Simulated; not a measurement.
# Li10Tm2, PBE +U: a self-consistent calculation at fixed positions

Program: an electronic-structure code (development build), plane waves with its own PAW datasets. The cell is a known structure type with other elements put in, at an estimated volume. It was generated, and needn't be a real material.

## Input

Lengths are in Å, energies in eV and positions fractional. Keys for the starting density, mixing and convergence are left out.

```yaml
crystal:
  lattice:
    - [0.0, 8.56200312, 0.0]
    - [-2.47163992, 4.28100156, 3.96818254]
    - [2.47163992, 4.28100156, 3.96818254]
  atoms:
    - { symbol: Li, position: [0.25, 0.25, 0.25] }
    - { symbol: Li, position: [0.75, 0.75, 0.75] }
    - { symbol: Li, position: [0.0, 0.0, 0.5] }
    - { symbol: Li, position: [0.5, 0.5, 0.0] }
    - { symbol: Li, position: [0.0, 0.5, 0.0] }
    - { symbol: Li, position: [0.5, 0.0, 0.5] }
    - { symbol: Li, position: [0.33335, 5.0e-05, 0.99995] }
    - { symbol: Li, position: [0.83335, 0.50005, 0.49995] }
    - { symbol: Li, position: [0.16665, 0.50005, 0.49995] }
    - { symbol: Li, position: [0.66665, 5.0e-05, 0.99995] }
    - { symbol: Tm, position: [0.0, 0.0, 0.0], spin: 2.0 }
    - { symbol: Tm, position: [0.5, 0.5, 0.5], spin: 2.0 }
kpoints:
  mp_grid: { grid: [3, 4, 4], shift: [0.0, 0.5, 0.5] }
magnetization:
  spin_polarized: true
scf:
  occupations: { method: fermi_dirac }
hamiltonian:
  pseudopotentials: { kind: paw }
  xc: pbe
  hubbard:
    projectors: all-electron-ortho-atomic
    sites: [{ species: Tm, l: f, u_eff: 3.61 }]
basis:
  ecutwfc: 420
```

## Result

- Free energy: -27863.4476 eV per cell, -2321.9540 eV per atom (its zero depends on the PAW datasets)
- Energy extrapolated to zero smearing: -27863.3184 eV per cell
- Valence electrons: 76
- k-points at the start of the run: 24 (the crystal's symmetry wasn't imposed)
- Spin: collinear
- Total spin moment of the cell: about 2.3 μB

Electrons near each atom are the smooth valence density's integral over a sphere (radii in Å: Li 1.40, Tm 1.40). The spheres may overlap, only waves up to 11 Å⁻¹ are summed, and the values aren't ionic charges. The spin moments are the program's own, from other spheres that don't overlap.

| Atom | Electrons | Spin moment, μB |
|---|---|---|
| Li 1 | 3.01 | 0.00 |
| Li 2 | 3.01 | 0.00 |
| Li 3 | 3.01 | 0.00 |
| Li 4 | 3.01 | 0.00 |
| Li 5 | 3.01 | 0.00 |
| Li 6 | 3.01 | 0.00 |
| Li 7 | 3.05 | 0.00 |
| Li 8 | 3.05 | 0.00 |
| Li 9 | 3.05 | 0.00 |
| Li 10 | 3.05 | 0.00 |
| Tm 11 | 20.97 | 1.10 |
| Tm 12 | 20.97 | 1.10 |

Long-wave Fourier components of the smooth valence density, as its integral over the cell times exp(-iG·r), in electrons:

| h k l | d, Å | Re | Im |
|---|---|---|---|
| 1 0 1 | 4.281 | 28.0 | 0.00 |
| 1 1 0 | 4.281 | 28.0 | 0.00 |
| 2 1 1 | 4.281 | 28.1 | 0.00 |
| 0 1 1 | 3.968 | 31.9 | 0.00 |
| 1 0 -1 | 2.910 | 31.1 | 0.00 |
| 1 1 2 | 2.910 | 31.1 | 0.00 |
| 1 2 1 | 2.910 | 31.1 | 0.00 |
| 1 -1 0 | 2.910 | 31.1 | 0.00 |
| 2 0 0 | 2.910 | 31.1 | 0.00 |
| 2 2 2 | 2.910 | 31.1 | 0.00 |
| 0 1 -1 | 2.472 | 31.3 | 0.00 |
| 3 1 2 | 2.472 | 31.3 | 0.00 |
| 3 2 1 | 2.472 | 31.3 | 0.00 |
| 2 0 2 | 2.140 | 31.2 | 0.00 |

This state isn't known to be the ground state. An open f shell has many self-consistent states, and a run often ends in a higher one.
